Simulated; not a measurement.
# TmPd3, PBE: a self-consistent calculation at fixed positions

Program: an electronic-structure code (development build), plane waves with its own PAW datasets. The cell matches entry 1522421 of the Crystallography Open Database, at 0.986 times its volume per atom.

## Input

Lengths are in Å, energies in eV and positions fractional. Keys for the starting density, mixing and convergence are left out.

```yaml
crystal:
  lattice:
    - [4.03623281, 0.0, 0.0]
    - [0.0, 4.03623281, 0.0]
    - [0.0, 0.0, 4.03623281]
  atoms:
    - { symbol: Tm, position: [0.0, 0.0, 0.0] }
    - { symbol: Pd, position: [0.0, 0.5, 0.5] }
    - { symbol: Pd, position: [0.5, 0.0, 0.5] }
    - { symbol: Pd, position: [0.5, 0.5, 0.0] }
kpoints:
  mp_grid: { grid: [5, 5, 5], shift: [0.0, 0.0, 0.0] }
magnetization:
  spin_polarized: true
scf:
  occupations: { method: gaussian, width: 0.097 }
hamiltonian:
  pseudopotentials: { kind: paw }
  xc: pbe
basis:
  ecutwfc: 420
```

## Result

- Free energy: -33832.8014 eV per cell, -8458.2004 eV per atom (its zero depends on the PAW datasets)
- Energy extrapolated to zero smearing: -33832.7684 eV per cell
- Valence electrons: 77
- k-points at the start of the run: 63 (the crystal's symmetry wasn't imposed)
- Spin: collinear
- Total spin moment of the cell: about 1.9 μB

Electrons near each atom are the smooth valence density's integral over a sphere (radii in Å: Tm 1.40, Pd 1.40). The spheres may overlap, only waves up to 11 Å⁻¹ are summed, and the values aren't ionic charges. The spin moments are the program's own, from other spheres that don't overlap.

| Atom | Electrons | Spin moment, μB |
|---|---|---|
| Tm 1 | 21.00 | 1.65 |
| Pd 2 | 17.38 | 0.07 |
| Pd 3 | 17.38 | 0.07 |
| Pd 4 | 17.38 | 0.07 |

Long-wave Fourier components of the smooth valence density, as its integral over the cell times exp(-iG·r), in electrons:

| h k l | d, Å | Re | Im |
|---|---|---|---|
| 0 0 1 | 4.036 | 4.09 | 0.00 |
| 0 1 0 | 4.036 | 4.09 | 0.00 |
| 1 0 0 | 4.036 | 4.09 | 0.00 |
| 0 1 1 | 2.854 | 4.05 | 0.00 |
| 0 1 -1 | 2.854 | 4.05 | 0.00 |
| 1 0 1 | 2.854 | 4.05 | 0.00 |
| 1 0 -1 | 2.854 | 4.05 | 0.00 |
| 1 1 0 | 2.854 | 4.05 | 0.00 |
| 1 -1 0 | 2.854 | 4.05 | 0.00 |
| 1 1 1 | 2.330 | 40.4 | 0.00 |
| 1 1 -1 | 2.330 | 40.4 | 0.00 |
| 1 -1 1 | 2.330 | 40.4 | 0.00 |
| 1 -1 -1 | 2.330 | 40.4 | 0.00 |
| 0 0 2 | 2.018 | 34.1 | 0.00 |

This state isn't known to be the ground state. An open f shell has many self-consistent states, and a run often ends in a higher one.
